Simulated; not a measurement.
# Fe10Zn6, a composed functional: a self-consistent calculation at fixed positions

Program: an electronic-structure code (development build), plane waves with its own PAW datasets. The cell is a known structure type with other elements put in, then strained and with its atoms displaced. It was generated, and needn't be a real material.

## Input

Lengths are in Å, energies in eV and positions fractional. Keys for the starting density, mixing and convergence are left out.

```yaml
crystal:
  lattice:
    - [6.727242, -0.313657, -0.206554]
    - [-3.635256, 6.041915, 0.115015]
    - [-0.144373, 0.009473, 4.772853]
  atoms:
    - { symbol: Fe, position: [0.346651, 0.665195, 0.016114] }
    - { symbol: Fe, position: [0.672442, 0.343225, 0.489749] }
    - { symbol: Fe, position: [0.667982, 0.334026, 0.988294] }
    - { symbol: Fe, position: [0.327117, 0.664202, 0.496573] }
    - { symbol: Fe, position: [0.235363, 0.996287, 0.238536] }
    - { symbol: Fe, position: [0.220413, 0.232323, 0.743996] }
    - { symbol: Fe, position: [0.000962, 0.240753, 0.275824] }
    - { symbol: Fe, position: [0.759728, 0.996466, 0.765688] }
    - { symbol: Fe, position: [0.784987, 0.778676, 0.25376] }
    - { symbol: Fe, position: [0.99258, 0.767314, 0.751137] }
    - { symbol: Zn, position: [0.609078, 0.010361, 0.247944] }
    - { symbol: Zn, position: [0.592834, 0.601349, 0.750459] }
    - { symbol: Zn, position: [0.993223, 0.60997, 0.253073] }
    - { symbol: Zn, position: [0.396076, 0.003145, 0.738037] }
    - { symbol: Zn, position: [0.415976, 0.403163, 0.239939] }
    - { symbol: Zn, position: [0.012611, 0.407141, 0.75095] }
kpoints:
  mp_grid: { grid: [3, 3, 4], shift: [0.0, 0.0, 0.0] }
magnetization:
  spin_polarized: false
scf:
  occupations: { method: fermi_dirac }
  lower_state_search: "off"
hamiltonian:
  pseudopotentials: { kind: paw }
  xc: { exchange: pbe, correlation: lyp }
basis:
  ecutwfc: 420
```

## Result

- Free energy: -64714.2593 eV per cell, -4044.6412 eV per atom (its zero depends on the PAW datasets)
- Energy extrapolated to zero smearing: -64713.6371 eV per cell
- Valence electrons: 232
- k-points at the start of the run: 19
- Spin: not polarised

Electrons near each atom are the smooth valence density's integral over a sphere (radii in Å: Fe 1.40, Zn 1.40). The spheres may overlap, only waves up to 11 Å⁻¹ are summed, and the values aren't ionic charges.

| Atom | Electrons |
|---|---|
| Fe 1 | 16.14 |
| Fe 2 | 16.19 |
| Fe 3 | 16.15 |
| Fe 4 | 16.17 |
| Fe 5 | 15.77 |
| Fe 6 | 15.71 |
| Fe 7 | 15.79 |
| Fe 8 | 15.73 |
| Fe 9 | 15.75 |
| Fe 10 | 15.81 |
| Zn 11 | 12.10 |
| Zn 12 | 12.11 |
| Zn 13 | 12.18 |
| Zn 14 | 12.02 |
| Zn 15 | 12.07 |
| Zn 16 | 12.09 |

Long-wave Fourier components of the smooth valence density, as its integral over the cell times exp(-iG·r), in electrons:

| h k l | d, Å | Re | Im |
|---|---|---|---|
| 1 -1 0 | 6.062 | -5.70 | -0.40 |
| 0 1 0 | 5.866 | -7.76 | 1.04 |
| 1 0 0 | 5.597 | -5.52 | 1.59 |
| 0 0 1 | 4.766 | -0.81 | -1.43 |
| 1 -1 -1 | 3.851 | 3.68 | -2.27 |
| 1 0 -1 | 3.724 | -4.24 | 1.24 |
| 0 1 -1 | 3.700 | 0.46 | 1.46 |
| 0 1 1 | 3.699 | 2.92 | 1.58 |
| 1 -1 1 | 3.651 | -0.72 | 1.46 |
| 1 0 1 | 3.541 | -3.26 | 1.59 |
| 1 -2 0 | 3.522 | 4.71 | -2.41 |
| 2 -1 0 | 3.348 | 9.76 | -1.15 |
| 1 1 0 | 3.249 | 7.05 | 1.24 |
| 2 -2 0 | 3.031 | -22.7 | -0.20 |

This state isn't known to be the ground state.
